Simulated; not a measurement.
# Ba2P2Ag2MgCF6, r2SCAN: a self-consistent calculation at fixed positions

Program: an electronic-structure code (development build), plane waves with its own PAW datasets. The cell is a stack of two films. It was generated, and needn't be a real material.

## Input

Lengths are in Å, energies in eV and positions fractional. Keys for the starting density, mixing and convergence are left out.

```yaml
crystal:
  lattice:
    - [4.428015, -0.016851, 0.033717]
    - [2.228599, -4.118573, 0.085139]
    - [0.097241, -0.227385, 12.796448]
  atoms:
    - { symbol: Ba, position: [0.169445, 0.274114, 0.226958] }
    - { symbol: Ba, position: [0.153641, 0.275166, 0.53269] }
    - { symbol: P, position: [0.48972, 0.605952, 0.379648] }
    - { symbol: P, position: [0.830252, 0.938004, 0.077774] }
    - { symbol: Ag, position: [0.488764, 0.597577, 0.07543] }
    - { symbol: Ag, position: [0.823304, 0.943182, 0.378573] }
    - { symbol: Mg, position: [0.691445, 0.104017, 0.749521] }
    - { symbol: C, position: [0.009384, 0.440591, 0.917068] }
    - { symbol: F, position: [0.382414, 0.424783, 0.668164] }
    - { symbol: F, position: [0.98573, 0.08834, 0.665369] }
    - { symbol: F, position: [0.658265, 0.808159, 0.667816] }
    - { symbol: F, position: [0.978492, 0.786861, 0.829597] }
    - { symbol: F, position: [0.365443, 0.11627, 0.831048] }
    - { symbol: F, position: [0.693258, 0.410913, 0.83273] }
kpoints:
  mp_grid: { grid: [5, 5, 2], shift: [0.0, 0.5, 0.0] }
magnetization:
  spin_polarized: false
scf:
  occupations: { method: fermi_dirac, width: 0.0571 }
  lower_state_search: "off"
hamiltonian:
  pseudopotentials: { kind: paw }
  xc: r2scan
basis:
  ecutwfc: 500
```

## Result

- Free energy: -35689.4083 eV per cell, -2549.2434 eV per atom (its zero depends on the PAW datasets)
- Energy extrapolated to zero smearing: -35689.3421 eV per cell
- Valence electrons: 124
- k-points at the start of the run: 26
- Spin: not polarised

Electrons near each atom are the smooth valence density's integral over a sphere (radii in Å: Ba 1.40, P 1.39, Ag 1.40, Mg 1.40, C 1.06, F 0.96). The spheres may overlap, only waves up to 11 Å⁻¹ are summed, and the values aren't ionic charges.

| Atom | Electrons |
|---|---|
| Ba 1 | 7.43 |
| Ba 2 | 7.53 |
| P 3 | 4.43 |
| P 4 | 4.23 |
| Ag 5 | 18.01 |
| Ag 6 | 18.13 |
| Mg 7 | 12.93 |
| C 8 | 2.85 |
| F 9 | 6.77 |
| F 10 | 6.86 |
| F 11 | 6.69 |
| F 12 | 6.68 |
| F 13 | 6.67 |
| F 14 | 6.65 |

Long-wave Fourier components of the smooth valence density, as its integral over the cell times exp(-iG·r), in electrons:

| h k l | d, Å | Re | Im |
|---|---|---|---|
| 0 0 1 | 12.790 | -0.89 | 14.0 |
| 0 0 2 | 6.395 | -15.2 | 1.16 |
| 0 0 3 | 4.263 | 8.14 | -30.0 |
| 0 1 0 | 4.108 | 7.12 | -1.22 |
| 0 1 1 | 3.951 | -7.14 | 10.8 |
| 1 1 0 | 3.909 | 8.24 | 14.3 |
| 1 0 0 | 3.886 | -6.56 | 16.4 |
| 0 1 -1 | 3.873 | -30.6 | 1.91 |
| 1 1 1 | 3.770 | 4.50 | -15.5 |
| 1 0 -1 | 3.722 | -9.93 | -3.16 |
| 1 0 1 | 3.715 | -17.9 | -6.43 |
| 1 1 -1 | 3.708 | 13.5 | -9.64 |
| 0 1 2 | 3.512 | -13.9 | 26.4 |
| 0 1 -2 | 3.404 | -13.0 | -5.95 |

This state isn't known to be the ground state.
